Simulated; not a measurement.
# Lu4Co8, r2SCAN: a self-consistent calculation at fixed positions

Program: an electronic-structure code (development build), plane waves with its own PAW datasets. The cell is disordered. It was generated, and needn't be a real material.

## Input

Lengths are in Å, energies in eV and positions fractional. Keys for the starting density, mixing and convergence are left out.

```yaml
crystal:
  lattice:
    - [4.855329, 0.364809, -0.730161]
    - [0.354886, 6.196575, -0.747998]
    - [0.596289, 0.666143, 6.236337]
  atoms:
    - { symbol: Lu, position: [0.025643, 0.408622, 0.836248] }
    - { symbol: Lu, position: [0.490235, 0.640239, 0.979021] }
    - { symbol: Lu, position: [0.124461, 0.028604, 0.113797] }
    - { symbol: Lu, position: [0.345804, 0.994522, 0.559348] }
    - { symbol: Co, position: [0.66877, 0.919282, 0.24694] }
    - { symbol: Co, position: [0.658397, 0.28006, 0.177823] }
    - { symbol: Co, position: [0.858913, 0.216599, 0.499902] }
    - { symbol: Co, position: [0.096537, 0.658486, 0.525925] }
    - { symbol: Co, position: [0.253282, 0.354643, 0.341572] }
    - { symbol: Co, position: [0.999447, 0.64255, 0.174995] }
    - { symbol: Co, position: [0.612942, 0.591067, 0.58015] }
    - { symbol: Co, position: [0.60622, 0.047307, 0.912448] }
kpoints:
  mp_grid: { grid: [4, 3, 3], shift: [0.5, 0.5, 0.5] }
magnetization:
  spin_polarized: false
scf:
  occupations: { method: methfessel_paxton, width: 0.0102 }
  lower_state_search: "off"
hamiltonian:
  pseudopotentials: { kind: paw }
  xc: r2scan
basis:
  ecutwfc: 500
```

## Result

- Free energy: -100018.4750 eV per cell, -8334.8729 eV per atom (its zero depends on the PAW datasets)
- Energy extrapolated to zero smearing: -100018.4751 eV per cell
- Valence electrons: 236
- k-points at the start of the run: 18
- Spin: not polarised

Electrons near each atom are the smooth valence density's integral over a sphere (radii in Å: Lu 1.40, Co 1.39). The spheres may overlap, only waves up to 11 Å⁻¹ are summed, and the values aren't ionic charges.

| Atom | Electrons |
|---|---|
| Lu 1 | 23.20 |
| Lu 2 | 23.23 |
| Lu 3 | 23.28 |
| Lu 4 | 23.28 |
| Co 5 | 17.10 |
| Co 6 | 17.08 |
| Co 7 | 16.78 |
| Co 8 | 16.83 |
| Co 9 | 16.94 |
| Co 10 | 17.07 |
| Co 11 | 16.63 |
| Co 12 | 16.84 |

Long-wave Fourier components of the smooth valence density, as the integral over the cell of the density times exp(-iG·r), in electrons:

| h k l | d, Å | Re | Im |
|---|---|---|---|
| 0 0 1 | 6.293 | 4.11 | -23.1 |
| 0 1 0 | 6.184 | -0.69 | -4.31 |
| 1 0 0 | 4.865 | 0.64 | -4.12 |
| 0 1 -1 | 4.414 | 5.80 | 20.4 |
| 0 1 1 | 4.407 | -2.56 | -13.4 |
| 1 1 0 | 4.130 | -14.1 | -17.1 |
| 1 0 -1 | 3.936 | -9.12 | 18.3 |
| 1 0 1 | 3.768 | -2.95 | 4.53 |
| 1 -1 0 | 3.577 | -26.5 | 12.3 |
| 1 1 -1 | 3.517 | -24.6 | 11.1 |
| 1 1 1 | 3.392 | 35.8 | -6.82 |
| 1 -1 -1 | 3.153 | 21.1 | 32.1 |
| 0 0 2 | 3.147 | 28.5 | -22.4 |
| 0 2 0 | 3.092 | 25.4 | -26.5 |

This state isn't known to be the ground state. Spin polarisation was switched off, and a magnetic state may lie much lower.
